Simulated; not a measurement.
# Ag6Ga2, PBE: a self-consistent calculation at fixed positions

Program: an electronic-structure code (development build), plane waves with its own PAW datasets. The cell is a known structure type with other elements put in, then strained and with its atoms displaced. It was generated, and needn't be a real material.

## Input

Lengths are in Å, energies in eV and positions fractional. Keys for the starting density, mixing and convergence are left out.

```yaml
crystal:
  lattice:
    - [5.72954, 0.106589, -0.035216]
    - [0.085375, 4.596937, -4.4e-05]
    - [-0.030592, -4.7e-05, 5.282983]
  atoms:
    - { symbol: Ag, position: [0.015057, 0.251454, 0.676946] }
    - { symbol: Ag, position: [0.494206, 0.296841, 0.704775] }
    - { symbol: Ag, position: [0.51468, 0.734984, 0.312475] }
    - { symbol: Ag, position: [0.0021, 0.678705, 0.35609] }
    - { symbol: Ag, position: [0.222626, 0.727082, 0.797427] }
    - { symbol: Ag, position: [0.756352, 0.279277, 0.192764] }
    - { symbol: Ga, position: [0.283444, 0.20313, 0.165769] }
    - { symbol: Ga, position: [0.768868, 0.732973, 0.782555] }
kpoints:
  mp_grid: { grid: [3, 4, 4], shift: [0.5, 0.5, 0.0] }
magnetization:
  spin_polarized: false
scf:
  occupations: { method: fermi_dirac }
  lower_state_search: "off"
hamiltonian:
  pseudopotentials: { kind: paw }
  xc: pbe
basis:
  ecutwfc: 420
```

## Result

- Free energy: -53107.7577 eV per cell, -6638.4697 eV per atom (its zero depends on the PAW datasets)
- Energy extrapolated to zero smearing: -53107.6909 eV per cell
- Valence electrons: 140
- k-points at the start of the run: 24
- Spin: not polarised

Electrons near each atom are the smooth valence density's integral over a sphere (radii in Å: Ag 1.40, Ga 1.40). The spheres may overlap, only waves up to 11 Å⁻¹ are summed, and the values aren't ionic charges.

| Atom | Electrons |
|---|---|
| Ag 1 | 18.24 |
| Ag 2 | 18.17 |
| Ag 3 | 18.15 |
| Ag 4 | 18.25 |
| Ag 5 | 18.26 |
| Ag 6 | 18.17 |
| Ga 7 | 11.90 |
| Ga 8 | 11.99 |

Long-wave Fourier components of the smooth valence density, as its integral over the cell times exp(-iG·r), in electrons:

| h k l | d, Å | Re | Im |
|---|---|---|---|
| 1 0 0 | 5.726 | 2.51 | -0.47 |
| 0 0 1 | 5.283 | -9.75 | 4.05 |
| 0 1 0 | 4.595 | -16.2 | -0.44 |
| 1 0 -1 | 3.906 | -17.7 | -7.60 |
| 1 0 1 | 3.860 | 6.13 | 4.19 |
| 1 1 0 | 3.650 | 3.73 | -1.19 |
| 1 -1 0 | 3.520 | -7.56 | -7.42 |
| 0 1 1 | 3.467 | 9.46 | -7.71 |
| 0 1 -1 | 3.466 | 0.84 | -5.62 |
| 1 1 -1 | 3.014 | 14.8 | -5.28 |
| 1 1 1 | 2.993 | -5.87 | 4.65 |
| 1 -1 -1 | 2.940 | -0.88 | -11.8 |
| 1 -1 1 | 2.919 | -1.68 | 5.14 |
| 2 0 0 | 2.863 | 8.05 | -1.45 |

This state isn't known to be the ground state.
